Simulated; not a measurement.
# Si2ThOs2, a composed functional: a self-consistent calculation at fixed positions

Program: an electronic-structure code (development build), plane waves with its own PAW datasets. The cell is strained, with displaced atoms. It was generated, and needn't be a real material.

## Input

Lengths are in Å, energies in eV and positions fractional. Keys for the starting density, mixing and convergence are left out.

```yaml
crystal:
  lattice:
    - [-0.000574, 4.230269, -0.009051]
    - [4.246259, -0.000574, 0.003319]
    - [2.118956, 2.125443, -4.946202]
  atoms:
    - { symbol: Si, position: [0.393888, 0.378385, 0.246976], spin: 0.0 }
    - { symbol: Si, position: [0.604897, 0.623022, 0.762295], spin: 0.0 }
    - { symbol: Th, position: [0.014006, 0.99021, 0.010821], spin: 0.0 }
    - { symbol: Os, position: [0.734768, 0.239981, 0.531511], spin: 2.0 }
    - { symbol: Os, position: [0.251468, 0.770979, 0.504987], spin: -2.0 }
kpoints:
  mp_grid: { grid: [3, 3, 2], shift: [0, 0, 0] }
magnetization:
  spin_polarized: true
scf:
  occupations: { method: gaussian, width: 0.1722 }
hamiltonian:
  pseudopotentials: { kind: paw }
  xc:
    exchange: pbe
    correlation: pbe
    exx: { coeff: 0.295, omega: 0.149 }
basis:
  ecutwfc: 420
```

## Result

The hybrid ran on the mesh above. Its free energy and density were then corrected to a 5×5×4 mesh, by adding the change that a PBE run showed between the two meshes.

- Free energy: -37285.5411 eV per cell, -7457.1082 eV per atom (its zero depends on the PAW datasets)
- Valence electrons: 52
- k-points at the start of the run: 10
- Spin: collinear
- Total spin moment of the cell: about -0.2 μB

Electrons near each atom are the smooth valence density's integral over a sphere (radii in Å: Si 1.40, Th 1.40, Os 1.40). The spheres may overlap, only waves up to 11 Å⁻¹ are summed, and the values aren't ionic charges. The spin moments are the program's own, from other spheres that don't overlap.

| Atom | Electrons | Spin moment, μB |
|---|---|---|
| Si 1 | 3.86 | 0.00 |
| Si 2 | 4.04 | 0.00 |
| Th 3 | 8.45 | -0.01 |
| Os 4 | 15.05 | -0.07 |
| Os 5 | 15.05 | -0.08 |

Long-wave Fourier components of the smooth valence density, as its integral over the cell times exp(-iG·r), in electrons:

| h k l | d, Å | Re | Im |
|---|---|---|---|
| 0 0 1 | 4.943 | -17.8 | 2.44 |
| 0 1 0 | 3.904 | 5.37 | 0.30 |
| 0 1 1 | 3.899 | 2.80 | 0.11 |
| 1 0 1 | 3.895 | 2.60 | -0.81 |
| 1 0 0 | 3.883 | 1.61 | -0.59 |
| 1 -1 0 | 2.997 | -12.3 | -1.98 |
| 1 1 1 | 2.997 | -12.2 | 1.53 |
| 0 1 -1 | 2.605 | 0.71 | 0.15 |
| 1 0 2 | 2.605 | 5.27 | -0.97 |
| 0 1 2 | 2.602 | 2.44 | 0.03 |
| 1 0 -1 | 2.594 | 5.42 | 0.30 |
| 1 -1 1 | 2.568 | 17.4 | -1.08 |
| 1 1 2 | 2.565 | 17.2 | -3.71 |
| 1 1 0 | 2.560 | 17.5 | 0.05 |

This state isn't known to be the ground state.
